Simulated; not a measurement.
# Pb2F2In2O2, r2SCAN: a self-consistent calculation at fixed positions

Program: an electronic-structure code (development build), plane waves with its own PAW datasets. The cell is a known structure type with other elements put in, at an estimated volume. It was generated, and needn't be a real material.

## Input

Lengths are in Å, energies in eV and positions fractional. Keys for the starting density, mixing and convergence are left out.

```yaml
crystal:
  lattice:
    - [3.742745, 0.0, 0.0]
    - [0.0, 3.742745, 0.0]
    - [0.0, 0.0, 10.407482]
  atoms:
    - { symbol: Pb, position: [0.25, 0.25, 0.8912] }
    - { symbol: Pb, position: [0.75, 0.75, 0.1088] }
    - { symbol: F, position: [0.25, 0.25, 0.3447] }
    - { symbol: F, position: [0.75, 0.75, 0.6553] }
    - { symbol: In, position: [0.25, 0.25, 0.596] }
    - { symbol: In, position: [0.75, 0.75, 0.404] }
    - { symbol: O, position: [0.75, 0.25, 0.0] }
    - { symbol: O, position: [0.25, 0.75, 0.0] }
kpoints:
  mp_grid: { grid: [5, 5, 2], shift: [0.0, 0.0, 0.5] }
magnetization:
  spin_polarized: false
scf:
  occupations: { method: fermi_dirac }
  lower_state_search: "off"
hamiltonian:
  pseudopotentials: { kind: paw }
  xc: r2scan
basis:
  ecutwfc: 500
```

## Result

- Free energy: -37821.1734 eV per cell, -4727.6467 eV per atom (its zero depends on the PAW datasets)
- Energy extrapolated to zero smearing: -37821.1733 eV per cell
- Valence electrons: 80
- k-points at the start of the run: 6
- Spin: not polarised

Electrons near each atom are the smooth valence density's integral over a sphere (radii in Å: Pb 1.40, F 0.96, In 1.40, O 0.95). The spheres may overlap, only waves up to 11 Å⁻¹ are summed, and the values aren't ionic charges.

| Atom | Electrons |
|---|---|
| Pb 1 | 12.20 |
| Pb 2 | 12.20 |
| F 3 | 6.67 |
| F 4 | 6.67 |
| In 5 | 11.29 |
| In 6 | 11.29 |
| O 7 | 5.81 |
| O 8 | 5.81 |

Long-wave Fourier components of the smooth valence density, as its integral over the cell times exp(-iG·r), in electrons:

| h k l | d, Å | Re | Im |
|---|---|---|---|
| 0 0 1 | 10.408 | 4.11 | 0.00 |
| 0 0 2 | 5.204 | 17.9 | 0.00 |
| 0 1 1 | 3.522 | 10.9 | 0.00 |
| 0 1 -1 | 3.522 | -10.9 | 0.00 |
| 1 0 1 | 3.522 | 10.9 | 0.00 |
| 1 0 -1 | 3.522 | -10.9 | 0.00 |
| 0 0 3 | 3.469 | 17.2 | 0.00 |
| 0 1 2 | 3.038 | 11.0 | 0.00 |
| 0 1 -2 | 3.038 | -11.0 | 0.00 |
| 1 0 2 | 3.038 | 11.0 | 0.00 |
| 1 0 -2 | 3.038 | -11.0 | 0.00 |
| 1 1 0 | 2.647 | -28.6 | 0.00 |
| 1 -1 0 | 2.647 | 28.6 | 0.00 |
| 0 0 4 | 2.602 | -20.5 | 0.00 |

This state isn't known to be the ground state.
